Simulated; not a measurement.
# F6Pd2, r2SCAN with spin-orbit coupling: a self-consistent calculation at fixed positions

Program: an electronic-structure code (development build), plane waves with its own PAW datasets. The cell is strained, with displaced atoms. It was generated, and needn't be a real material.

## Input

Lengths are in Å, energies in eV and positions fractional. Keys for the starting density, mixing and convergence are left out.

```yaml
crystal:
  lattice:
    - [2.260139, -1.655619, -4.113817]
    - [-1.0e-05, 2.77839, -4.100553]
    - [3.266363, 1.670597, 4.12398]
  atoms:
    - { symbol: F, position: [0.913521, 0.584053, 0.748253] }
    - { symbol: F, position: [0.254424, 0.919478, 0.750084] }
    - { symbol: F, position: [0.583184, 0.244212, 0.750517] }
    - { symbol: F, position: [0.087593, 0.41507, 0.246648] }
    - { symbol: F, position: [0.756129, 0.079981, 0.251407] }
    - { symbol: F, position: [0.410217, 0.756251, 0.250211] }
    - { symbol: Pd, position: [0.994543, 0.001765, 0.001144], spin: 1, spin_axis: [0.59176, 0.30266, 0.74714] }
    - { symbol: Pd, position: [0.510023, 0.494794, 0.500123], spin: -1, spin_axis: [0.59176, 0.30266, 0.74714] }
kpoints:
  mp_grid: { grid: [4, 5, 4], shift: [0.5, 0.5, 0.0] }
magnetization:
  noncollinear: true
  spin_orbit: true
scf:
  occupations: { method: fermi_dirac }
hamiltonian:
  pseudopotentials: { kind: paw_fr }
  xc: r2scan
basis:
  ecutwfc: 500
```

## Result

- Free energy: -18809.5056 eV per cell, -2351.1882 eV per atom (its zero depends on the PAW datasets)
- Energy extrapolated to zero smearing: -18809.4802 eV per cell
- Valence electrons: 78
- k-points at the start of the run: 80
- Spin: spinor wavefunctions
- Total spin moment of the cell: about (-1.2, -0.6, -1.5) μB

Electrons near each atom are the smooth valence density's integral over a sphere (radii in Å: F 0.96, Pd 1.40). The spheres may overlap, only waves up to 11 Å⁻¹ are summed, and the values aren't ionic charges. The spin moments are the program's own, under a smooth weight round each atom that overlaps its neighbours', so an atom can show some of a neighbour's spin and they needn't add up to the total.

| Atom | Electrons | Spin moment (x, y, z), μB |
|---|---|---|
| F 1 | 6.70 | -0.08, -0.04, -0.10 |
| F 2 | 6.67 | -0.08, -0.04, -0.10 |
| F 3 | 6.69 | -0.08, -0.04, -0.10 |
| F 4 | 6.68 | -0.08, -0.04, -0.10 |
| F 5 | 6.70 | -0.09, -0.04, -0.11 |
| F 6 | 6.69 | -0.08, -0.04, -0.10 |
| Pd 7 | 17.30 | -0.40, -0.19, -0.50 |
| Pd 8 | 17.27 | -0.44, -0.24, -0.57 |

Long-wave Fourier components of the smooth valence density, as the integral over the cell of the density times exp(-iG·r), in electrons:

| h k l | d, Å | Re | Im |
|---|---|---|---|
| 0 0 1 | 4.718 | 0.02 | -0.09 |
| 1 0 0 | 4.129 | 0.05 | 1.06 |
| 1 1 -1 | 4.111 | -0.27 | 1.33 |
| 0 1 0 | 4.111 | 0.63 | -0.60 |
| 1 0 -1 | 3.686 | 26.3 | 0.10 |
| 1 1 0 | 3.673 | 25.5 | -0.17 |
| 0 1 -1 | 3.673 | 25.6 | 0.32 |
| 1 0 1 | 2.737 | 20.7 | -0.94 |
| 1 1 -2 | 2.732 | 21.4 | -0.25 |
| 0 1 1 | 2.731 | 21.1 | 0.03 |
| 2 1 -1 | 2.489 | 4.63 | -0.08 |
| 1 -1 0 | 2.488 | 4.87 | -0.42 |
| 1 2 -1 | 2.477 | 5.17 | 0.33 |
| 1 0 -2 | 2.367 | 0.10 | 1.49 |

This state isn't known to be the ground state.
